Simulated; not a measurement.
# Hg2P2N8Li2, a composed functional: a self-consistent calculation at fixed positions

Program: an electronic-structure code (development build), plane waves with its own PAW datasets. The cell is a known structure type with other elements put in, at an estimated volume. It was generated, and needn't be a real material.

## Input

Lengths are in Å, energies in eV and positions fractional. Keys for the starting density, mixing and convergence are left out.

```yaml
crystal:
  lattice:
    - [4.708925, 0.0, 0.0]
    - [0.0, 4.708925, 0.0]
    - [0.0, 0.0, 8.251535]
  atoms:
    - { symbol: Hg, position: [0.5, 0.0, 0.16122] }
    - { symbol: Hg, position: [0.0, 0.5, 0.83878] }
    - { symbol: P, position: [0.0, 0.5, 0.2596] }
    - { symbol: P, position: [0.5, 0.0, 0.7404] }
    - { symbol: "N", position: [0.1845, 0.3155, 0.1388] }
    - { symbol: "N", position: [0.3155, 0.8155, 0.8612] }
    - { symbol: "N", position: [0.8155, 0.6845, 0.1388] }
    - { symbol: "N", position: [0.6845, 0.1845, 0.8612] }
    - { symbol: "N", position: [0.196, 0.696, 0.3699] }
    - { symbol: "N", position: [0.696, 0.804, 0.6301] }
    - { symbol: "N", position: [0.804, 0.304, 0.3699] }
    - { symbol: "N", position: [0.304, 0.196, 0.6301] }
    - { symbol: Li, position: [0.5, 0.5, 0.5] }
    - { symbol: Li, position: [0.0, 0.0, 0.5] }
kpoints:
  mp_grid: { grid: [4, 4, 2], shift: [0.5, 0.5, 0.5] }
magnetization:
  spin_polarized: false
scf:
  occupations: { method: fermi_dirac }
  lower_state_search: "off"
hamiltonian:
  pseudopotentials: { kind: paw }
  xc: { exchange: rpbe, correlation: lyp }
basis:
  ecutwfc: 420
```

## Result

- Free energy: -32634.8145 eV per cell, -2331.0582 eV per atom (its zero depends on the PAW datasets)
- Energy extrapolated to zero smearing: -32634.6396 eV per cell
- Valence electrons: 96
- k-points at the start of the run: 3
- Spin: not polarised

Electrons near each atom are the smooth valence density's integral over a sphere (radii in Å: Hg 1.40, P 1.39, N 1.02, Li 1.40). The spheres may overlap, only waves up to 11 Å⁻¹ are summed, and the values aren't ionic charges.

| Atom | Electrons |
|---|---|
| Hg 1 | 18.55 |
| Hg 2 | 18.55 |
| P 3 | 8.49 |
| P 4 | 8.49 |
| N 5 | 4.94 |
| N 6 | 4.94 |
| N 7 | 4.94 |
| N 8 | 4.94 |
| N 9 | 4.91 |
| N 10 | 4.91 |
| N 11 | 4.91 |
| N 12 | 4.91 |
| Li 13 | 3.46 |
| Li 14 | 3.46 |

Long-wave Fourier components of the smooth valence density, as its integral over the cell times exp(-iG·r), in electrons:

| h k l | d, Å | Re | Im |
|---|---|---|---|
| 0 0 1 | 8.252 | 12.9 | 0.00 |
| 0 0 2 | 4.126 | -18.0 | 0.00 |
| 0 1 1 | 4.090 | 0.00 | -11.4 |
| 0 1 -1 | 4.090 | 0.00 | 11.4 |
| 1 0 1 | 4.090 | 0.00 | 11.4 |
| 1 0 -1 | 4.090 | 0.00 | -11.4 |
| 1 1 0 | 3.330 | -30.8 | 0.00 |
| 1 -1 0 | 3.330 | -30.8 | 0.00 |
| 0 1 2 | 3.103 | 0.00 | -22.5 |
| 0 1 -2 | 3.103 | 0.00 | 22.5 |
| 1 0 2 | 3.103 | 0.00 | 22.5 |
| 1 0 -2 | 3.103 | 0.00 | -22.5 |
| 1 1 1 | 3.088 | -17.4 | -0.21 |
| 1 1 -1 | 3.088 | -17.4 | 0.21 |

This state isn't known to be the ground state.
